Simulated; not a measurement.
# RhTm, PBE: a self-consistent calculation at fixed positions

Program: an electronic-structure code (development build), plane waves with its own PAW datasets. The cell is a known structure type with other elements put in, at an estimated volume. It was generated, and needn't be a real material.

## Input

Lengths are in Å, energies in eV and positions fractional. Keys for the starting density, mixing and convergence are left out.

```yaml
crystal:
  lattice:
    - [3.31738, 0.0, 0.0]
    - [0.0, 3.31738, 0.0]
    - [0.0, 0.0, 3.31738]
  atoms:
    - { symbol: Rh, position: [0.5, 0.5, 0.5] }
    - { symbol: Tm, position: [0.0, 0.0, 0.0] }
kpoints:
  mp_grid: { grid: [5, 5, 5], shift: [0.5, 0.5, 0.5] }
magnetization:
  spin_polarized: false
scf:
  occupations: { method: cold, width: 0.0691 }
  lower_state_search: "off"
hamiltonian:
  pseudopotentials: { kind: paw }
  xc: pbe
basis:
  ecutwfc: 420
```

## Result

- Free energy: -19315.1719 eV per cell, -9657.5859 eV per atom (its zero depends on the PAW datasets)
- Energy extrapolated to zero smearing: -19315.1821 eV per cell
- Valence electrons: 40
- k-points at the start of the run: 10
- Spin: not polarised

Electrons near each atom are the smooth valence density's integral over a sphere (radii in Å: Rh 1.40, Tm 1.40). The spheres may overlap, only waves up to 11 Å⁻¹ are summed, and the values aren't ionic charges.

| Atom | Electrons |
|---|---|
| Rh 1 | 16.22 |
| Tm 2 | 21.09 |

Long-wave Fourier components of the smooth valence density, as its integral over the cell times exp(-iG·r), in electrons:

| h k l | d, Å | Re | Im |
|---|---|---|---|
| 0 0 1 | 3.317 | 5.05 | 0.00 |
| 0 1 0 | 3.317 | 5.05 | 0.00 |
| 1 0 0 | 3.317 | 5.05 | 0.00 |
| 0 1 1 | 2.346 | 21.7 | 0.00 |
| 0 1 -1 | 2.346 | 21.7 | 0.00 |
| 1 0 1 | 2.346 | 21.7 | 0.00 |
| 1 0 -1 | 2.346 | 21.7 | 0.00 |
| 1 1 0 | 2.346 | 21.7 | 0.00 |
| 1 -1 0 | 2.346 | 21.7 | 0.00 |
| 1 1 1 | 1.915 | 4.93 | 0.00 |
| 1 1 -1 | 1.915 | 4.93 | 0.00 |
| 1 -1 1 | 1.915 | 4.93 | 0.00 |
| 1 -1 -1 | 1.915 | 4.93 | 0.00 |
| 0 0 2 | 1.659 | 14.1 | 0.00 |

This state isn't known to be the ground state.
